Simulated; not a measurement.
# GeAg2S4Ba, PBEsol: a self-consistent calculation at fixed positions

Program: an electronic-structure code (development build), plane waves with its own PAW datasets. The cell is strained, with displaced atoms. It was generated, and needn't be a real material.

## Input

Lengths are in Å, energies in eV and positions fractional. Keys for the starting density, mixing and convergence are left out.

```yaml
crystal:
  lattice:
    - [-3.53419, 3.308093, 3.87172]
    - [3.432258, -3.413284, 3.874496]
    - [3.476331, 3.355425, -3.96131]
  atoms:
    - { symbol: Ge, position: [0.474807, 0.51686, 0.000865] }
    - { symbol: Ag, position: [0.73491, 0.256753, 0.536849] }
    - { symbol: Ag, position: [0.257685, 0.719689, 0.490372] }
    - { symbol: S, position: [0.520086, 0.519779, 0.343071] }
    - { symbol: S, position: [0.508789, 0.883245, 0.036856] }
    - { symbol: S, position: [0.170701, 0.175244, 0.661631] }
    - { symbol: S, position: [0.852746, 0.456996, 0.003818] }
    - { symbol: Ba, position: [0.022264, 0.013876, 0.029751] }
kpoints:
  mp_grid: { grid: [4, 4, 4], shift: [0.0, 0.5, 0.5] }
magnetization:
  spin_polarized: false
scf:
  occupations: { method: fermi_dirac }
  lower_state_search: "off"
hamiltonian:
  pseudopotentials: { kind: paw }
  xc: pbesol
basis:
  ecutwfc: 420
```

## Result

- Free energy: -28705.1896 eV per cell, -3588.1487 eV per atom (its zero depends on the PAW datasets)
- Energy extrapolated to zero smearing: -28705.1894 eV per cell
- Valence electrons: 86
- k-points at the start of the run: 32
- Spin: not polarised

Electrons near each atom are the smooth valence density's integral over a sphere (radii in Å: Ge 1.40, Ag 1.40, S 1.32, Ba 1.40). The spheres may overlap, only waves up to 11 Å⁻¹ are summed, and the values aren't ionic charges.

| Atom | Electrons |
|---|---|
| Ge 1 | 13.90 |
| Ag 2 | 18.10 |
| Ag 3 | 18.02 |
| S 4 | 5.61 |
| S 5 | 5.44 |
| S 6 | 5.59 |
| S 7 | 5.40 |
| Ba 8 | 7.35 |

Long-wave Fourier components of the smooth valence density, as the integral over the cell of the density times exp(-iG·r), in electrons:

| h k l | d, Å | Re | Im |
|---|---|---|---|
| 1 0 -1 | 5.222 | -2.58 | -1.79 |
| 0 1 -1 | 5.119 | -10.6 | 0.38 |
| 0 1 0 | 5.088 | -12.6 | -1.30 |
| 1 0 0 | 4.982 | -11.7 | -2.36 |
| 1 -1 0 | 4.837 | -11.6 | 4.88 |
| 0 0 1 | 4.753 | -9.73 | 0.45 |
| 1 1 -1 | 3.871 | -19.1 | -4.33 |
| 1 -1 -1 | 3.453 | 31.6 | 3.79 |
| 1 -1 1 | 3.330 | 33.0 | -1.28 |
| 1 1 -2 | 3.058 | 36.1 | 0.11 |
| 0 2 -1 | 3.025 | 37.5 | 13.1 |
| 2 0 -1 | 3.020 | 36.4 | 13.8 |
| 1 1 0 | 2.948 | 35.5 | -4.52 |
| 2 -1 -1 | 2.879 | -14.4 | -10.6 |

This state isn't known to be the ground state.
